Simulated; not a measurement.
# Ni2Cr4O8, RPBE: a self-consistent calculation at fixed positions

Program: an electronic-structure code (development build), plane waves with its own PAW datasets. The cell is a known structure type with other elements put in, at an estimated volume. It was generated, and needn't be a real material.

## Input

Lengths are in Å, energies in eV and positions fractional. Keys for the starting density, mixing and convergence are left out.

```yaml
crystal:
  lattice:
    - [0.0, 4.29488192, 4.29488192]
    - [4.29488192, 0.0, 4.29488192]
    - [4.29488192, 4.29488192, 0.0]
  atoms:
    - { symbol: Ni, position: [0.0, 0.0, 0.0] }
    - { symbol: Ni, position: [0.25, 0.25, 0.25] }
    - { symbol: Cr, position: [0.625, 0.625, 0.625] }
    - { symbol: Cr, position: [0.125, 0.625, 0.625] }
    - { symbol: Cr, position: [0.625, 0.625, 0.125] }
    - { symbol: Cr, position: [0.625, 0.125, 0.625] }
    - { symbol: O, position: [0.375, 0.375, 0.375] }
    - { symbol: O, position: [0.375, 0.875, 0.875] }
    - { symbol: O, position: [0.375, 0.375, 0.875] }
    - { symbol: O, position: [0.875, 0.375, 0.875] }
    - { symbol: O, position: [0.875, 0.375, 0.375] }
    - { symbol: O, position: [0.875, 0.875, 0.875] }
    - { symbol: O, position: [0.375, 0.875, 0.375] }
    - { symbol: O, position: [0.875, 0.875, 0.375] }
kpoints:
  mp_grid: { grid: [4, 4, 4], shift: [0.0, 0.0, 0.0] }
magnetization:
  spin_polarized: false
scf:
  occupations: { method: methfessel_paxton, width: 0.0728 }
  lower_state_search: "off"
hamiltonian:
  pseudopotentials: { kind: paw }
  xc: rpbe
basis:
  ecutwfc: 420
```

## Result

- Free energy: -29767.1240 eV per cell, -2126.2231 eV per atom (its zero depends on the PAW datasets)
- Energy extrapolated to zero smearing: -29767.1235 eV per cell
- Valence electrons: 140
- k-points at the start of the run: 8
- Spin: not polarised

Electrons near each atom are the smooth valence density's integral over a sphere (radii in Å: Ni 1.38, Cr 1.40, O 0.95). The spheres may overlap, only waves up to 11 Å⁻¹ are summed, and the values aren't ionic charges.

| Atom | Electrons |
|---|---|
| Ni 1 | 18.41 |
| Ni 2 | 18.41 |
| Cr 3 | 13.31 |
| Cr 4 | 13.31 |
| Cr 5 | 13.31 |
| Cr 6 | 13.31 |
| O 7 | 5.63 |
| O 8 | 5.63 |
| O 9 | 5.63 |
| O 10 | 5.63 |
| O 11 | 5.63 |
| O 12 | 5.63 |
| O 13 | 5.63 |
| O 14 | 5.63 |

Long-wave Fourier components of the smooth valence density, as its integral over the cell times exp(-iG·r), in electrons:

| h k l | d, Å | Re | Im |
|---|---|---|---|
| 0 0 1 | 4.959 | -0.62 | 0.62 |
| 0 1 0 | 4.959 | -0.62 | 0.62 |
| 1 0 0 | 4.959 | -0.62 | 0.62 |
| 1 1 1 | 4.959 | -0.62 | -0.62 |
| 0 1 -1 | 3.037 | 27.1 | 0.00 |
| 1 0 -1 | 3.037 | 27.1 | 0.00 |
| 1 1 2 | 3.037 | 27.1 | 0.00 |
| 1 -1 0 | 3.037 | 27.1 | 0.00 |
| 1 2 1 | 3.037 | 27.1 | 0.00 |
| 2 1 1 | 3.037 | 27.1 | 0.00 |
| 0 1 2 | 2.590 | 24.3 | 24.3 |
| 0 2 1 | 2.590 | 24.3 | 24.3 |
| 1 0 2 | 2.590 | 24.3 | 24.3 |
| 1 1 -1 | 2.590 | 24.3 | -24.3 |

This state isn't known to be the ground state.
